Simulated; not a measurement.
# Pt2Pb2, a composed functional: a self-consistent calculation at fixed positions

Program: an electronic-structure code (development build), plane waves with its own PAW datasets. The cell is strained, with displaced atoms. It was generated, and needn't be a real material.

## Input

Lengths are in Å, energies in eV and positions fractional. Keys for the starting density, mixing and convergence are left out.

```yaml
crystal:
  lattice:
    - [4.112329, 0.00656, -0.011944]
    - [-2.050484, 3.587033, 0.026176]
    - [-0.015333, 0.02995, 5.319336]
  atoms:
    - { symbol: Pt, position: [0.325588, 0.671884, 0.253644] }
    - { symbol: Pt, position: [0.677914, 0.329626, 0.752576] }
    - { symbol: Pb, position: [0.015422, 0.022052, 0.98957] }
    - { symbol: Pb, position: [0.018608, 0.010061, 0.496937] }
kpoints:
  mp_grid: { grid: [5, 5, 4], shift: [0.0, 0.0, 0.0] }
magnetization:
  spin_polarized: false
scf:
  occupations: { method: fermi_dirac }
  lower_state_search: "off"
hamiltonian:
  pseudopotentials: { kind: paw }
  xc: { exchange: pbe, correlation: lda }
basis:
  ecutwfc: 420
```

## Result

- Free energy: -49231.6774 eV per cell, -12307.9193 eV per atom (its zero depends on the PAW datasets)
- Energy extrapolated to zero smearing: -49231.6546 eV per cell
- Valence electrons: 64
- k-points at the start of the run: 51
- Spin: not polarised

Electrons near each atom are the smooth valence density's integral over a sphere (radii in Å: Pt 1.40, Pb 1.40). The spheres may overlap, only waves up to 11 Å⁻¹ are summed, and the values aren't ionic charges.

| Atom | Electrons |
|---|---|
| Pt 1 | 17.20 |
| Pt 2 | 17.23 |
| Pb 3 | 12.49 |
| Pb 4 | 12.48 |

Long-wave Fourier components of the smooth valence density, as its integral over the cell times exp(-iG·r), in electrons:

| h k l | d, Å | Re | Im |
|---|---|---|---|
| 0 0 1 | 5.319 | -0.12 | 0.51 |
| 0 1 0 | 3.590 | 5.51 | -1.71 |
| 1 0 0 | 3.573 | 6.19 | -1.74 |
| 1 -1 0 | 3.563 | 3.06 | -0.02 |
| 0 1 1 | 2.991 | 19.2 | -0.67 |
| 1 -1 -1 | 2.975 | -17.7 | 0.12 |
| 1 0 1 | 2.967 | -19.3 | 1.07 |
| 1 0 -1 | 2.965 | 19.4 | 0.00 |
| 0 1 -1 | 2.960 | -19.1 | -1.20 |
| 1 -1 1 | 2.946 | 17.6 | 0.58 |
| 0 0 2 | 2.659 | -6.26 | 1.88 |
| 0 1 2 | 2.149 | 16.4 | -0.45 |
| 1 -1 -2 | 2.142 | 17.9 | -0.59 |
| 1 0 2 | 2.134 | 16.0 | -0.54 |

This state isn't known to be the ground state.
